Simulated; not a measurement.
# Sb4Yb3Pd4, r2SCAN: a self-consistent calculation at fixed positions

Program: an electronic-structure code (development build), plane waves with its own PAW datasets. The cell is a crystal's, with a point defect. It was generated, and needn't be a real material.

## Input

Lengths are in Å, energies in eV and positions fractional. Keys for the starting density, mixing and convergence are left out.

```yaml
crystal:
  lattice:
    - [7.434185, 0.019629, -0.004087]
    - [0.012398, 4.736088, -0.015865]
    - [-0.004424, -0.027189, 8.102802]
  atoms:
    - { symbol: Sb, position: [0.286125, 0.281876, 0.411723] }
    - { symbol: Sb, position: [0.192, 0.689385, 0.906714] }
    - { symbol: Sb, position: [0.777464, 0.268804, 0.109777] }
    - { symbol: Sb, position: [0.713103, 0.764461, 0.584614] }
    - { symbol: Yb, position: [0.985663, 0.282684, 0.714267] }
    - { symbol: Yb, position: [0.473465, 0.285255, 0.802641] }
    - { symbol: Yb, position: [0.994512, 0.755554, 0.28797] }
    - { symbol: Pd, position: [0.178827, 0.227503, 0.079394] }
    - { symbol: Pd, position: [0.318818, 0.740428, 0.567772] }
    - { symbol: Pd, position: [0.703429, 0.241785, 0.411233] }
    - { symbol: Pd, position: [0.820111, 0.738477, 0.921274] }
kpoints:
  mp_grid: { grid: [3, 4, 3], shift: [0.5, 0.5, 0.5] }
magnetization:
  spin_polarized: false
scf:
  occupations: { method: gaussian, width: 0.016 }
  lower_state_search: standard
hamiltonian:
  pseudopotentials: { kind: paw }
  xc: r2scan
basis:
  ecutwfc: 500
```

## Result

- Free energy: -95364.8902 eV per cell, -8669.5355 eV per atom (its zero depends on the PAW datasets)
- Energy extrapolated to zero smearing: -95364.8883 eV per cell
- Valence electrons: 204
- k-points at the start of the run: 18
- Spin: not polarised

Electrons near each atom are the smooth valence density's integral over a sphere (radii in Å: Sb 1.40, Yb 1.40, Pd 1.40). The spheres may overlap, only waves up to 11 Å⁻¹ are summed, and the values aren't ionic charges.

| Atom | Electrons |
|---|---|
| Sb 1 | 13.13 |
| Sb 2 | 13.23 |
| Sb 3 | 13.17 |
| Sb 4 | 13.16 |
| Yb 5 | 22.00 |
| Yb 6 | 21.96 |
| Yb 7 | 21.96 |
| Pd 8 | 17.28 |
| Pd 9 | 17.29 |
| Pd 10 | 17.32 |
| Pd 11 | 17.27 |

Long-wave Fourier components of the smooth valence density, as its integral over the cell times exp(-iG·r), in electrons:

| h k l | d, Å | Re | Im |
|---|---|---|---|
| 0 0 1 | 8.103 | -4.49 | 17.8 |
| 1 0 0 | 7.434 | 25.9 | 0.61 |
| 1 0 -1 | 5.481 | 11.5 | 16.8 |
| 1 0 1 | 5.475 | 19.9 | -20.4 |
| 0 1 0 | 4.736 | -14.0 | -19.5 |
| 0 1 -1 | 4.101 | -6.80 | 3.12 |
| 0 1 1 | 4.077 | 0.69 | -17.8 |
| 0 0 2 | 4.051 | -1.67 | 13.7 |
| 1 1 0 | 4.004 | -1.91 | 23.0 |
| 1 -1 0 | 3.985 | 2.00 | -13.5 |
| 2 0 0 | 3.717 | -19.6 | 9.82 |
| 1 1 -1 | 3.598 | -25.0 | 10.5 |
| 1 -1 1 | 3.583 | -6.61 | -10.3 |
| 1 1 1 | 3.581 | 2.41 | -0.46 |

This state isn't known to be the ground state.
